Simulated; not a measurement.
# Fe8B7, PBE: a self-consistent calculation at fixed positions

Program: an electronic-structure code (development build), plane waves with its own PAW datasets. The cell is a crystal's, with a point defect. It was generated, and needn't be a real material.

## Input

Lengths are in Å, energies in eV and positions fractional. Keys for the starting density, mixing and convergence are left out.

```yaml
crystal:
  lattice:
    - [5.599159, 3.022705, 0.058159]
    - [0.02888, 5.991514, 0.031241]
    - [0.031386, 0.021509, 4.093901]
  atoms:
    - { symbol: Fe, position: [0.173166, 0.051517, 0.139795] }
    - { symbol: Fe, position: [0.168317, 0.530455, 0.115449] }
    - { symbol: Fe, position: [0.33371, 0.185446, 0.618635] }
    - { symbol: Fe, position: [0.34278, 0.688878, 0.630688] }
    - { symbol: Fe, position: [0.685638, 0.278368, 0.343636] }
    - { symbol: Fe, position: [0.644791, 0.827915, 0.385719] }
    - { symbol: Fe, position: [0.825069, 0.438905, 0.903028] }
    - { symbol: Fe, position: [0.812172, 0.971753, 0.887135] }
    - { symbol: B, position: [0.037623, 0.078748, 0.613122] }
    - { symbol: B, position: [0.997971, 0.613132, 0.610032] }
    - { symbol: B, position: [0.469321, 0.122696, 0.108651] }
    - { symbol: B, position: [0.538944, 0.370382, 0.857593] }
    - { symbol: B, position: [0.546035, 0.854006, 0.898672] }
    - { symbol: B, position: [0.954708, 0.394777, 0.388403] }
    - { symbol: B, position: [0.961776, 0.907898, 0.360925] }
kpoints:
  mp_grid: { grid: [3, 4, 5], shift: [0.5, 0.5, 0.5] }
magnetization:
  spin_polarized: false
scf:
  occupations: { method: fermi_dirac }
  lower_state_search: "off"
hamiltonian:
  pseudopotentials: { kind: paw }
  xc: pbe
basis:
  ecutwfc: 420
```

## Result

- Free energy: -36936.1166 eV per cell, -2462.4078 eV per atom (its zero depends on the PAW datasets)
- Energy extrapolated to zero smearing: -36935.6715 eV per cell
- Valence electrons: 149
- k-points at the start of the run: 30
- Spin: not polarised

Electrons near each atom are the smooth valence density's integral over a sphere (radii in Å: Fe 1.40, B 1.15). The spheres may overlap, only waves up to 11 Å⁻¹ are summed, and the values aren't ionic charges.

| Atom | Electrons |
|---|---|
| Fe 1 | 16.32 |
| Fe 2 | 15.98 |
| Fe 3 | 16.26 |
| Fe 4 | 15.95 |
| Fe 5 | 16.30 |
| Fe 6 | 16.42 |
| Fe 7 | 16.28 |
| Fe 8 | 16.46 |
| B 9 | 3.26 |
| B 10 | 3.10 |
| B 11 | 3.45 |
| B 12 | 3.10 |
| B 13 | 3.20 |
| B 14 | 3.25 |
| B 15 | 3.29 |

Long-wave Fourier components of the smooth valence density, as its integral over the cell times exp(-iG·r), in electrons:

| h k l | d, Å | Re | Im |
|---|---|---|---|
| 1 0 0 | 5.584 | -1.54 | 2.50 |
| 1 1 0 | 5.301 | -2.49 | -0.27 |
| 0 1 0 | 5.259 | 6.65 | -7.14 |
| 0 0 1 | 4.093 | 1.83 | -2.66 |
| 1 0 1 | 3.326 | 26.7 | 0.33 |
| 1 0 -1 | 3.278 | 23.9 | 7.36 |
| 1 1 1 | 3.266 | 1.25 | 2.92 |
| 0 1 1 | 3.233 | -8.69 | -6.92 |
| 0 1 -1 | 3.227 | 0.12 | -1.54 |
| 1 1 -1 | 3.214 | 1.69 | -0.21 |
| 2 1 0 | 3.176 | 0.62 | 3.87 |
| 1 -1 0 | 3.149 | -6.68 | 5.92 |
| 1 2 0 | 2.995 | -11.5 | -1.54 |
| 2 0 0 | 2.792 | -38.4 | -0.83 |

This state isn't known to be the ground state.
